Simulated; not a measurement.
# Ru4Ge2Ca4, PBEsol: a self-consistent calculation at fixed positions

Program: an electronic-structure code (development build), plane waves with its own PAW datasets. The cell is a known structure type with other elements put in, at an estimated volume. It was generated, and needn't be a real material.

## Input

Lengths are in Å, energies in eV and positions fractional. Keys for the starting density, mixing and convergence are left out.

```yaml
crystal:
  lattice:
    - [-4.957546, 0.0, 2.753627]
    - [0.0, 0.0, 5.507254]
    - [0.0, 7.585631, 2.753627]
  atoms:
    - { symbol: Ru, position: [0.82116, 0.56043, 0.25272] }
    - { symbol: Ru, position: [0.17884, 0.63431, 0.74728] }
    - { symbol: Ru, position: [0.67884, 0.63159, 0.75272] }
    - { symbol: Ru, position: [0.32116, 0.06315, 0.24728] }
    - { symbol: Ge, position: [0.0, 0.3574, 0.0] }
    - { symbol: Ge, position: [0.5, 0.6074, 0.5] }
    - { symbol: Ca, position: [0.83136, 0.97979, 0.40606] }
    - { symbol: Ca, position: [0.16864, 0.21721, 0.59394] }
    - { symbol: Ca, position: [0.66864, 0.06115, 0.90606] }
    - { symbol: Ca, position: [0.33136, 0.63585, 0.09394] }
kpoints:
  mp_grid: { grid: [4, 4, 3], shift: [0.0, 0.0, 0.0] }
magnetization:
  spin_polarized: false
scf:
  occupations: { method: fermi_dirac }
  lower_state_search: "off"
hamiltonian:
  pseudopotentials: { kind: paw }
  xc: pbesol
basis:
  ecutwfc: 420
```

## Result

- Free energy: -38948.8713 eV per cell, -3894.8871 eV per atom (its zero depends on the PAW datasets)
- Energy extrapolated to zero smearing: -38948.7006 eV per cell
- Valence electrons: 132
- k-points at the start of the run: 17
- Spin: not polarised

Electrons near each atom are the smooth valence density's integral over a sphere (radii in Å: Ru 1.40, Ge 1.40, Ca 1.40). The spheres may overlap, only waves up to 11 Å⁻¹ are summed, and the values aren't ionic charges.

| Atom | Electrons |
|---|---|
| Ru 1 | 15.17 |
| Ru 2 | 15.18 |
| Ru 3 | 15.17 |
| Ru 4 | 15.18 |
| Ge 5 | 13.26 |
| Ge 6 | 13.26 |
| Ca 7 | 8.56 |
| Ca 8 | 8.56 |
| Ca 9 | 8.56 |
| Ca 10 | 8.56 |

Long-wave Fourier components of the smooth valence density, as its integral over the cell times exp(-iG·r), in electrons:

| h k l | d, Å | Re | Im |
|---|---|---|---|
| 0 1 0 | 4.589 | -22.8 | 13.5 |
| 0 1 1 | 4.589 | -13.5 | -22.8 |
| 1 1 0 | 4.589 | -13.5 | -22.8 |
| 1 1 1 | 4.589 | -22.8 | 13.5 |
| 1 0 1 | 4.150 | 10.6 | 0.00 |
| 1 0 -1 | 4.150 | 10.6 | 0.00 |
| 0 0 2 | 3.793 | -14.5 | 0.00 |
| 0 1 2 | 3.487 | 3.45 | -5.65 |
| 0 1 -1 | 3.487 | 5.65 | 3.45 |
| 1 1 2 | 3.487 | 5.65 | 3.45 |
| 1 1 -1 | 3.487 | 3.45 | -5.65 |
| 1 0 2 | 3.012 | -19.4 | 0.00 |
| 1 0 -2 | 3.012 | 19.4 | 0.00 |
| 1 -1 0 | 2.786 | 2.64 | 8.99 |

This state isn't known to be the ground state.
